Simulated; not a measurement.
# S4BSe, PBE: a self-consistent calculation at fixed positions

Program: an electronic-structure code (development build), plane waves with its own PAW datasets. The cell is a known structure type with other elements put in, at an estimated volume. It was generated, and needn't be a real material.

## Input

Lengths are in Å, energies in eV and positions fractional. Keys for the starting density, mixing and convergence are left out.

```yaml
crystal:
  lattice:
    - [0.0, 5.405201, 0.0]
    - [5.765547, 0.0, 0.0]
    - [2.882774, 2.7026, -4.65362]
  atoms:
    - { symbol: S, position: [0.405, 0.315, 0.77] }
    - { symbol: S, position: [0.825, 0.915, 0.77] }
    - { symbol: S, position: [0.595, 0.085, 0.23] }
    - { symbol: S, position: [0.175, 0.685, 0.23] }
    - { symbol: B, position: [0.5, 0.0, 0.0] }
    - { symbol: Se, position: [0.0, 0.0, 0.0] }
kpoints:
  mp_grid: { grid: [4, 4, 4], shift: [0.0, 0.0, 0.0] }
magnetization:
  spin_polarized: false
scf:
  occupations: { method: fermi_dirac, width: 0.0151 }
  lower_state_search: "off"
hamiltonian:
  pseudopotentials: { kind: paw }
  xc: pbe
basis:
  ecutwfc: 420
```

## Result

- Free energy: -9231.9039 eV per cell, -1538.6506 eV per atom (its zero depends on the PAW datasets)
- Energy extrapolated to zero smearing: -9231.9006 eV per cell
- Valence electrons: 43
- k-points at the start of the run: 18
- Spin: not polarised

Electrons near each atom are the smooth valence density's integral over a sphere (radii in Å: S 1.32, B 1.15, Se 1.40). The spheres may overlap, only waves up to 11 Å⁻¹ are summed, and the values aren't ionic charges.

| Atom | Electrons |
|---|---|
| S 1 | 5.40 |
| S 2 | 5.40 |
| S 3 | 5.40 |
| S 4 | 5.40 |
| B 5 | 3.21 |
| Se 6 | 15.40 |

Long-wave Fourier components of the smooth valence density, as its integral over the cell times exp(-iG·r), in electrons:

| h k l | d, Å | Re | Im |
|---|---|---|---|
| 0 1 0 | 4.901 | 19.5 | 0.00 |
| 0 1 1 | 4.901 | 19.5 | 0.00 |
| 1 0 1 | 4.674 | 7.90 | 0.00 |
| 1 0 0 | 4.674 | 7.90 | 0.00 |
| 0 0 1 | 4.654 | 17.4 | 0.00 |
| 1 1 1 | 3.943 | 9.31 | 0.00 |
| 1 -1 0 | 3.943 | 9.31 | 0.00 |
| 1 1 0 | 3.009 | 9.30 | 9.51 |
| 1 1 2 | 3.009 | 9.30 | -9.51 |
| 1 -1 1 | 3.009 | 9.30 | 9.51 |
| 1 -1 -1 | 3.009 | 9.30 | -9.51 |
| 0 2 1 | 2.883 | 4.25 | 0.00 |
| 0 1 -1 | 2.732 | 9.56 | 0.00 |
| 0 1 2 | 2.732 | 9.56 | 0.00 |

This state isn't known to be the ground state.
